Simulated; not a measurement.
# NiMo2Ge2, r2SCAN: a self-consistent calculation at fixed positions

Program: an electronic-structure code (development build), plane waves with its own PAW datasets. The cell is a known structure type with other elements put in, then strained and with its atoms displaced. It was generated, and needn't be a real material.

## Input

Lengths are in Å, energies in eV and positions fractional. Keys for the starting density, mixing and convergence are left out.

```yaml
crystal:
  lattice:
    - [0.05755, 0.055632, 3.654402]
    - [3.854893, -2.429351, 1.851376]
    - [3.823084, 2.469349, -1.723427]
  atoms:
    - { symbol: Ni, position: [0.992392, 0.991759, 0.98996] }
    - { symbol: Mo, position: [0.489374, 0.696624, 0.700136] }
    - { symbol: Mo, position: [0.440857, 0.323934, 0.273337] }
    - { symbol: Ge, position: [0.782026, 0.697839, 0.275401] }
    - { symbol: Ge, position: [0.196033, 0.279872, 0.698558] }
kpoints:
  mp_grid: { grid: [6, 4, 4], shift: [0.0, 0.5, 0.5] }
magnetization:
  spin_polarized: false
scf:
  occupations: { method: fermi_dirac }
  lower_state_search: "off"
hamiltonian:
  pseudopotentials: { kind: paw }
  xc: r2scan
basis:
  ecutwfc: 500
```

## Result

- Free energy: -24384.8803 eV per cell, -4876.9761 eV per atom (its zero depends on the PAW datasets)
- Energy extrapolated to zero smearing: -24384.8066 eV per cell
- Valence electrons: 74
- k-points at the start of the run: 48
- Spin: not polarised

Electrons near each atom are the smooth valence density's integral over a sphere (radii in Å: Ni 1.38, Mo 1.40, Ge 1.40). The spheres may overlap, only waves up to 11 Å⁻¹ are summed, and the values aren't ionic charges.

| Atom | Electrons |
|---|---|
| Ni 1 | 18.11 |
| Mo 2 | 12.66 |
| Mo 3 | 12.74 |
| Ge 4 | 14.05 |
| Ge 5 | 13.98 |

Long-wave Fourier components of the smooth valence density, as its integral over the cell times exp(-iG·r), in electrons:

| h k l | d, Å | Re | Im |
|---|---|---|---|
| 0 0 1 | 4.180 | 5.47 | 0.14 |
| 0 1 0 | 4.143 | 1.83 | 0.91 |
| 0 1 1 | 3.837 | 21.1 | 4.78 |
| 1 1 0 | 3.339 | -1.93 | -0.77 |
| 1 0 -1 | 3.257 | 0.17 | 0.91 |
| 1 0 0 | 2.984 | 4.03 | -2.32 |
| 1 1 -1 | 2.896 | 2.99 | -0.33 |
| 0 1 -1 | 2.476 | 9.06 | -1.75 |
| 1 1 1 | 2.393 | 26.0 | 5.29 |
| 1 2 0 | 2.334 | 24.5 | 3.39 |
| 1 -1 -1 | 2.320 | 23.9 | 0.37 |
| 1 0 -2 | 2.290 | 23.8 | -0.77 |
| 0 1 2 | 2.282 | 16.0 | 2.03 |
| 0 2 1 | 2.264 | 16.2 | 0.52 |

This state isn't known to be the ground state.
